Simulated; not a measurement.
# YbLi2, PBE: a self-consistent calculation at fixed positions

Program: an electronic-structure code (development build), plane waves with its own PAW datasets. The cell is a known structure type with other elements put in, at an estimated volume. It was generated, and needn't be a real material.

## Input

Lengths are in Å, energies in eV and positions fractional. Keys for the starting density, mixing and convergence are left out.

```yaml
crystal:
  lattice:
    - [4.56853179, 0.0, 0.0]
    - [-2.2842659, 3.95646606, 0.0]
    - [0.0, 0.0, 2.94758007]
  atoms:
    - { symbol: Yb, position: [0.0, 0.0, 0.0], spin: 1, spin_axis: [1.0, 0.0, 0.0] }
    - { symbol: Li, position: [0.3333, 0.6667, 0.5] }
    - { symbol: Li, position: [0.6666, 0.3333, 0.5] }
kpoints:
  mp_grid: { grid: [5, 5, 6], shift: [0.0, 0.0, 0.0] }
magnetization:
  noncollinear: true
  spin_orbit: false
  spin_spiral: { q: [0.0, 0.0, 0.0] }
scf:
  occupations: { method: fermi_dirac }
hamiltonian:
  pseudopotentials: { kind: paw }
  xc: pbe
basis:
  ecutwfc: 420
```

## Result

- Free energy: -14203.2891 eV per cell, -4734.4297 eV per atom (its zero depends on the PAW datasets)
- Energy extrapolated to zero smearing: -14203.2286 eV per cell
- Valence electrons: 30
- k-points at the start of the run: 36
- Spin: spinor wavefunctions, with every site's spin moment under 0.01 μB

Electrons near each atom are the smooth valence density's integral over a sphere (radii in Å: Yb 1.40, Li 1.40). The spheres may overlap, only waves up to 11 Å⁻¹ are summed, and the values aren't ionic charges.

| Atom | Electrons |
|---|---|
| Yb 1 | 22.19 |
| Li 2 | 2.87 |
| Li 3 | 2.87 |

Long-wave Fourier components of the smooth valence density, as its integral over the cell times exp(-iG·r), in electrons:

| h k l | d, Å | Re | Im |
|---|---|---|---|
| 0 1 0 | 3.957 | 16.6 | 0.00 |
| 1 -1 0 | 3.957 | 16.6 | 0.00 |
| 1 0 0 | 3.957 | 16.6 | 0.00 |
| 0 0 1 | 2.948 | 12.5 | 0.00 |
| 0 1 1 | 2.364 | 15.5 | 0.00 |
| 0 1 -1 | 2.364 | 15.5 | 0.00 |
| 1 0 1 | 2.364 | 15.5 | 0.00 |
| 1 0 -1 | 2.364 | 15.5 | 0.00 |
| 1 -1 1 | 2.364 | 15.5 | 0.00 |
| 1 -1 -1 | 2.364 | 15.5 | 0.00 |
| 1 1 0 | 2.284 | 16.7 | 0.00 |
| 1 -2 0 | 2.284 | 16.7 | 0.00 |
| 2 -1 0 | 2.284 | 16.7 | 0.00 |
| 0 2 0 | 1.978 | 10.3 | 0.00 |

This state isn't known to be the ground state.
